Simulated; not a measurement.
# CoFe, PBE with spin-orbit coupling: a self-consistent calculation at fixed positions

Program: an electronic-structure code (development build), plane waves with its own PAW datasets. The cell is a known structure type with other elements put in, at an estimated volume, with no exact symmetry. It was generated, and needn't be a real material.

## Input

Lengths are in Å, energies in eV and positions fractional. Keys for the starting density, mixing and convergence are left out.

```yaml
crystal:
  lattice:
    - [2.50134663, -0.04855958, 0.01195192]
    - [-1.21978665, 2.23512423, 0.0275095]
    - [0.13399902, 0.18589666, 4.08354489]
  atoms:
    - { symbol: Co, position: [0.344039679, 0.663967477, 0.232678983], spin: 2.53, spin_axis: [0.0, 0.0, 1.0] }
    - { symbol: Fe, position: [0.684594106, 0.333284753, 0.771675455], spin: 3.37, spin_axis: [1.0, 0.0, 0.0] }
kpoints:
  mp_grid: { grid: [8, 8, 5], shift: [0.0, 0.0, 0.0] }
magnetization:
  noncollinear: true
  spin_orbit: true
scf:
  occupations: { method: gaussian, width: 0.1697 }
hamiltonian:
  pseudopotentials: { kind: paw_fr }
  xc: pbe
basis:
  ecutwfc: 420
```

## Result

The moments were held by a constraint that the input above leaves out: spin_locking {"lock_directions": true}.

- Free energy: -9606.6594 eV per cell, -4803.3297 eV per atom (its zero depends on the PAW datasets)
- Energy extrapolated to zero smearing: -9606.6301 eV per cell
- Valence electrons: 33
- k-points at the start of the run: 320
- Spin: spinor wavefunctions
- Total spin moment of the cell: about (1.9, 0.0, 1.1) μB

Electrons near each atom are the smooth valence density's integral over a sphere (radii in Å: Co 1.39, Fe 1.40). The spheres may overlap, only waves up to 11 Å⁻¹ are summed, and the values aren't ionic charges. The spin moments are the program's own, under a smooth weight round each atom that overlaps its neighbours', so an atom can show some of a neighbour's spin and they needn't add up to the total.

| Atom | Electrons | Spin moment (x, y, z), μB |
|---|---|---|
| Co 1 | 17.05 | 0.03, 0.00, 1.14 |
| Fe 2 | 16.07 | 1.91, 0.00, 0.00 |

Long-wave Fourier components of the smooth valence density, as its integral over the cell times exp(-iG·r), in electrons:

| h k l | d, Å | Re | Im |
|---|---|---|---|
| 0 0 1 | 4.080 | 3.35 | -1.15 |
| 0 1 0 | 2.207 | -9.87 | 0.93 |
| 1 -1 0 | 2.183 | -9.73 | 1.98 |
| 1 0 0 | 2.168 | -9.26 | -0.21 |
| 0 0 2 | 2.040 | -17.6 | 0.20 |
| 0 1 1 | 1.993 | 14.1 | 0.64 |
| 1 0 1 | 1.966 | -16.2 | 2.12 |
| 1 -1 1 | 1.926 | 13.6 | -0.81 |
| 1 -1 -1 | 1.923 | -15.7 | 0.87 |
| 0 1 -1 | 1.893 | -15.5 | -0.81 |
| 1 0 -1 | 1.867 | 13.4 | -1.71 |
| 0 1 2 | 1.546 | 9.47 | -0.98 |
| 1 0 2 | 1.534 | 3.49 | 0.69 |
| 1 -1 2 | 1.492 | 8.94 | -1.94 |
